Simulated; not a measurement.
# F6CoSn, r2SCAN: a self-consistent calculation at fixed positions

Program: an electronic-structure code (development build), plane waves with its own PAW datasets. The cell is a slab in vacuum. It was generated, and needn't be a real material.

## Input

Lengths are in Å, energies in eV and positions fractional. Keys for the starting density, mixing and convergence are left out.

```yaml
crystal:
  lattice:
    - [5.378097, 0.0, 0.0]
    - [-2.698482, 4.898299, 0.0]
    - [0.0, 0.0, 20.30082903]
  atoms:
    - { symbol: F, position: [0.836833, 0.212874, 0.41870211] }
    - { symbol: F, position: [0.679365, 0.048746, 0.55155349] }
    - { symbol: F, position: [0.198751, 0.111964, 0.51108203] }
    - { symbol: F, position: [0.290692, 0.714524, 0.44457461] }
    - { symbol: F, position: [0.824119, 0.550101, 0.54582577] }
    - { symbol: F, position: [0.28594, 0.45771, 0.58129789] }
    - { symbol: Co, position: [0.570394, 0.460984, 0.44048075] }
    - { symbol: Sn, position: [0.252197, 0.842413, 0.53818373] }
kpoints:
  mp_grid: { grid: [4, 4, 1], shift: [0.5, 0.5, 0.0] }
magnetization:
  spin_polarized: false
scf:
  occupations: { method: fermi_dirac }
  lower_state_search: "off"
hamiltonian:
  pseudopotentials: { kind: paw }
  xc: r2scan
efield:
  axis: 3
  dipole_correction: true
  amplitude: -0.003
basis:
  ecutwfc: 500
```

## Result

- Free energy: -16019.8481 eV per cell, -2002.4810 eV per atom (its zero depends on the PAW datasets)
- Energy extrapolated to zero smearing: -16019.7036 eV per cell
- Valence electrons: 73
- k-points at the start of the run: 8
- Spin: not polarised

Electrons near each atom are the smooth valence density's integral over a sphere (radii in Å: F 0.96, Co 1.39, Sn 1.40). The spheres may overlap, only waves up to 11 Å⁻¹ are summed, and the values aren't ionic charges.

| Atom | Electrons |
|---|---|
| F 1 | 6.54 |
| F 2 | 6.65 |
| F 3 | 6.82 |
| F 4 | 6.67 |
| F 5 | 6.63 |
| F 6 | 6.57 |
| Co 7 | 15.37 |
| Sn 8 | 12.61 |

Long-wave Fourier components of the smooth valence density, as the integral over the cell of the density times exp(-iG·r), in electrons:

| h k l | d, Å | Re | Im |
|---|---|---|---|
| 0 0 1 | 20.301 | -68.0 | -0.53 |
| 0 0 2 | 10.150 | 54.0 | 0.60 |
| 0 0 3 | 6.767 | -34.4 | 0.11 |
| 0 0 4 | 5.075 | 13.2 | -1.71 |
| 0 1 0 | 4.898 | -9.63 | -0.65 |
| 0 1 1 | 4.762 | 5.06 | 3.59 |
| 0 1 -1 | 4.762 | 11.3 | -3.60 |
| 1 -1 0 | 4.718 | -5.01 | -6.18 |
| 1 0 0 | 4.711 | -10.7 | -5.56 |
| 1 -1 1 | 4.596 | 3.54 | 5.29 |
| 1 -1 -1 | 4.596 | 5.70 | 8.41 |
| 1 0 1 | 4.589 | 15.1 | 8.59 |
| 1 0 -1 | 4.589 | 4.69 | 2.78 |
| 0 1 2 | 4.412 | 1.32 | -5.48 |

This state isn't known to be the ground state. Spin polarisation was switched off, and a magnetic state may lie much lower.
